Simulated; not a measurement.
# CrRb2F6, PBE +U: a self-consistent calculation at fixed positions

Program: an electronic-structure code (development build), plane waves with its own PAW datasets. The cell is strained, with displaced atoms. It was generated, and needn't be a real material.

## Input

Lengths are in Å, energies in eV and positions fractional. Keys for the starting density, mixing and convergence are left out.

```yaml
crystal:
  lattice:
    - [-0.00381, 4.197962, 4.258655]
    - [4.156844, 0.04834, 4.206505]
    - [4.168786, 4.157753, 0.036398]
  atoms:
    - { symbol: Cr, position: [0.032697, 0.965162, 0.988043] }
    - { symbol: Rb, position: [0.244075, 0.254773, 0.267639] }
    - { symbol: Rb, position: [0.775378, 0.717518, 0.734416] }
    - { symbol: F, position: [0.770773, 0.232804, 0.197286] }
    - { symbol: F, position: [0.237773, 0.77884, 0.195034] }
    - { symbol: F, position: [0.199267, 0.782973, 0.78701] }
    - { symbol: F, position: [0.782507, 0.194565, 0.800514] }
    - { symbol: F, position: [0.195497, 0.24259, 0.766019] }
    - { symbol: F, position: [0.784347, 0.838733, 0.209002] }
kpoints:
  mp_grid: { grid: [4, 4, 4], shift: [0.0, 0.0, 0.0] }
magnetization:
  spin_polarized: false
scf:
  occupations: { method: tetrahedron }
  lower_state_search: "off"
hamiltonian:
  pseudopotentials: { kind: paw }
  xc: pbe
  hubbard:
    projectors: all-electron-ortho-atomic
    sites: [{ species: Cr, l: d, u_eff: 3.96 }]
basis:
  ecutwfc: 420
```

## Result

- Free energy: -14763.6561 eV per cell, -1640.4062 eV per atom (its zero depends on the PAW datasets)
- Valence electrons: 74
- k-points at the start of the run: 36
- Spin: not polarised

Electrons near each atom are the smooth valence density's integral over a sphere (radii in Å: Cr 1.40, Rb 1.40, F 0.96). The spheres may overlap, only waves up to 11 Å⁻¹ are summed, and the values aren't ionic charges.

| Atom | Electrons |
|---|---|
| Cr 1 | 16.87 |
| Rb 2 | 7.47 |
| Rb 3 | 7.48 |
| F 4 | 6.70 |
| F 5 | 6.78 |
| F 6 | 6.84 |
| F 7 | 6.74 |
| F 8 | 6.72 |
| F 9 | 6.85 |

Eigenvalues of the Hubbard occupation matrices (for one spin):

- Cr 1 3d: 0.22 0.23 0.31 0.33 0.98

Long-wave Fourier components of the smooth valence density, as the integral over the cell of the density times exp(-iG·r), in electrons:

| h k l | d, Å | Re | Im |
|---|---|---|---|
| 1 0 0 | 4.860 | 20.6 | -1.85 |
| 1 1 1 | 4.854 | 23.3 | 0.62 |
| 0 0 1 | 4.799 | 20.0 | 1.25 |
| 0 1 0 | 4.780 | 18.6 | 1.24 |
| 1 1 0 | 4.214 | 13.8 | 2.63 |
| 0 1 1 | 4.165 | 12.5 | 1.25 |
| 1 0 1 | 4.153 | 12.6 | 3.49 |
| 2 1 1 | 2.990 | 9.29 | 1.38 |
| 1 0 -1 | 2.968 | 8.23 | -4.09 |
| 1 2 1 | 2.956 | 9.47 | 7.43 |
| 1 1 2 | 2.944 | 8.61 | -0.61 |
| 1 -1 0 | 2.938 | 6.65 | -1.47 |
| 0 1 -1 | 2.927 | 9.57 | 3.47 |
| 2 1 0 | 2.552 | 2.97 | -0.14 |

This state isn't known to be the ground state. Spin polarisation was switched off, and a magnetic state may lie much lower.
